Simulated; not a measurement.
# B6Th, r2SCAN with spin-orbit coupling: a self-consistent calculation at fixed positions

Program: an electronic-structure code (development build), plane waves with its own PAW datasets. The cell is strained, with displaced atoms. It was generated, and needn't be a real material.

## Input

Lengths are in Å, energies in eV and positions fractional. Keys for the starting density, mixing and convergence are left out.

```yaml
crystal:
  lattice:
    - [4.085693, -0.048403, -0.028255]
    - [-0.048403, 4.134877, -0.018859]
    - [-0.028255, -0.018859, 4.125414]
  atoms:
    - { symbol: B, position: [0.186322, 0.501285, 0.492755] }
    - { symbol: B, position: [0.487718, 0.194847, 0.505972] }
    - { symbol: B, position: [0.817583, 0.505946, 0.505779] }
    - { symbol: B, position: [0.498137, 0.803552, 0.518524] }
    - { symbol: B, position: [0.503715, 0.501782, 0.202734] }
    - { symbol: B, position: [0.489614, 0.498673, 0.81048] }
    - { symbol: Th, position: [0.015226, 0.004157, 0.003451] }
kpoints:
  mp_grid: { grid: [5, 4, 5], shift: [0.0, 0.5, 0.5] }
magnetization:
  noncollinear: true
  spin_orbit: true
scf:
  occupations: { method: fermi_dirac }
hamiltonian:
  pseudopotentials: { kind: paw_fr }
  xc: r2scan
basis:
  ecutwfc: 500
```

## Result

- Free energy: -14156.0083 eV per cell, -2022.2869 eV per atom (its zero depends on the PAW datasets)
- Energy extrapolated to zero smearing: -14155.9803 eV per cell
- Valence electrons: 30
- k-points at the start of the run: 50
- Spin: spinor wavefunctions, with every site's spin moment under 0.01 μB

Electrons near each atom are the smooth valence density's integral over a sphere (radii in Å: B 1.15, Th 1.40). The spheres may overlap, only waves up to 11 Å⁻¹ are summed, and the values aren't ionic charges.

| Atom | Electrons |
|---|---|
| B 1 | 3.75 |
| B 2 | 3.58 |
| B 3 | 3.63 |
| B 4 | 3.61 |
| B 5 | 3.60 |
| B 6 | 3.60 |
| Th 7 | 8.51 |

Long-wave Fourier components of the smooth valence density, as its integral over the cell times exp(-iG·r), in electrons:

| h k l | d, Å | Re | Im |
|---|---|---|---|
| 0 1 0 | 4.134 | -0.47 | -0.06 |
| 0 0 1 | 4.125 | -0.47 | 0.10 |
| 1 0 0 | 4.085 | -0.22 | -0.90 |
| 1 -1 0 | 2.941 | 4.43 | -0.24 |
| 0 1 -1 | 2.934 | 4.58 | -0.22 |
| 1 0 -1 | 2.923 | 4.21 | 0.02 |
| 0 1 1 | 2.906 | 4.30 | -0.10 |
| 1 0 1 | 2.882 | 4.08 | -0.48 |
| 1 1 0 | 2.872 | 3.90 | -0.39 |
| 1 -1 -1 | 2.398 | 4.31 | 0.01 |
| 1 -1 1 | 2.391 | 4.13 | -0.23 |
| 1 1 -1 | 2.375 | 4.24 | -0.12 |
| 1 1 1 | 2.339 | 4.11 | -0.35 |
| 0 2 0 | 2.067 | 2.81 | -0.14 |

This state isn't known to be the ground state.
